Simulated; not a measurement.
# I2Cl8Gd2, a composed functional: a self-consistent calculation at fixed positions

Program: an electronic-structure code (development build), plane waves with its own PAW datasets. The cell is a known structure type with other elements put in, then strained and with its atoms displaced. It was generated, and needn't be a real material.

## Input

Lengths are in Å, energies in eV and positions fractional. Keys for the starting density, mixing and convergence are left out.

```yaml
crystal:
  lattice:
    - [0.001975, 7.016028, 0.011118]
    - [7.01656, 0.001975, -0.005991]
    - [3.515369, 3.497679, -7.155997]
  atoms:
    - { symbol: I, position: [0.351133, 0.133725, 0.767761] }
    - { symbol: I, position: [0.60252, 0.887096, 0.263388] }
    - { symbol: Cl, position: [0.848778, 0.6653, 0.11734] }
    - { symbol: Cl, position: [0.196204, 0.034862, 0.584007] }
    - { symbol: Cl, position: [0.54448, 0.246577, 0.082112] }
    - { symbol: Cl, position: [0.760466, 0.393418, 0.546344] }
    - { symbol: Cl, position: [0.123681, 0.285594, 0.926317] }
    - { symbol: Cl, position: [0.841722, 0.979457, 0.413175] }
    - { symbol: Cl, position: [0.448962, 0.728141, 0.9109] }
    - { symbol: Cl, position: [0.273762, 0.592569, 0.40546] }
    - { symbol: Gd, position: [0.845319, 0.616767, 0.796838] }
    - { symbol: Gd, position: [0.167112, 0.415871, 0.230452] }
kpoints:
  mp_grid: { grid: [3, 3, 3], shift: [0.5, 0.0, 0.5] }
magnetization:
  spin_polarized: false
scf:
  occupations: { method: fermi_dirac, width: 0.0197 }
  lower_state_search: "off"
hamiltonian:
  pseudopotentials: { kind: paw }
  xc: { exchange: rpbe, correlation: none }
basis:
  ecutwfc: 420
```

## Result

- Free energy: -41890.9904 eV per cell, -3490.9159 eV per atom (its zero depends on the PAW datasets)
- Energy extrapolated to zero smearing: -41890.9842 eV per cell
- Valence electrons: 126
- k-points at the start of the run: 14
- Spin: not polarised

Electrons near each atom are the smooth valence density's integral over a sphere (radii in Å: I 1.40, Cl 1.28, Gd 1.40). The spheres may overlap, only waves up to 11 Å⁻¹ are summed, and the values aren't ionic charges.

| Atom | Electrons |
|---|---|
| I 1 | 15.13 |
| I 2 | 15.00 |
| Cl 3 | 6.24 |
| Cl 4 | 6.22 |
| Cl 5 | 6.27 |
| Cl 6 | 6.21 |
| Cl 7 | 6.32 |
| Cl 8 | 6.17 |
| Cl 9 | 6.30 |
| Cl 10 | 6.25 |
| Gd 11 | 15.66 |
| Gd 12 | 15.71 |

Long-wave Fourier components of the smooth valence density, as its integral over the cell times exp(-iG·r), in electrons:

| h k l | d, Å | Re | Im |
|---|---|---|---|
| 0 0 1 | 7.159 | 5.77 | -3.64 |
| 1 0 0 | 6.308 | -3.21 | -3.64 |
| 0 1 1 | 6.305 | -3.26 | 3.05 |
| 0 1 0 | 6.296 | -6.55 | -0.46 |
| 1 0 1 | 6.292 | -1.55 | 2.36 |
| 1 1 1 | 4.963 | 7.02 | -1.14 |
| 1 -1 0 | 4.960 | 4.80 | 0.25 |
| 1 -1 -1 | 4.083 | -44.3 | -10.6 |
| 1 1 0 | 4.080 | -44.8 | -1.34 |
| 1 1 2 | 4.077 | 49.1 | -8.91 |
| 1 -1 1 | 4.070 | 49.5 | 2.74 |
| 1 0 -1 | 3.952 | -5.12 | -2.88 |
| 0 1 2 | 3.949 | -11.4 | -3.90 |
| 0 1 -1 | 3.943 | -13.8 | -2.50 |

A later search on this cell and these settings reached a state 2.2 meV per atom lower, so the state above isn't the ground state.
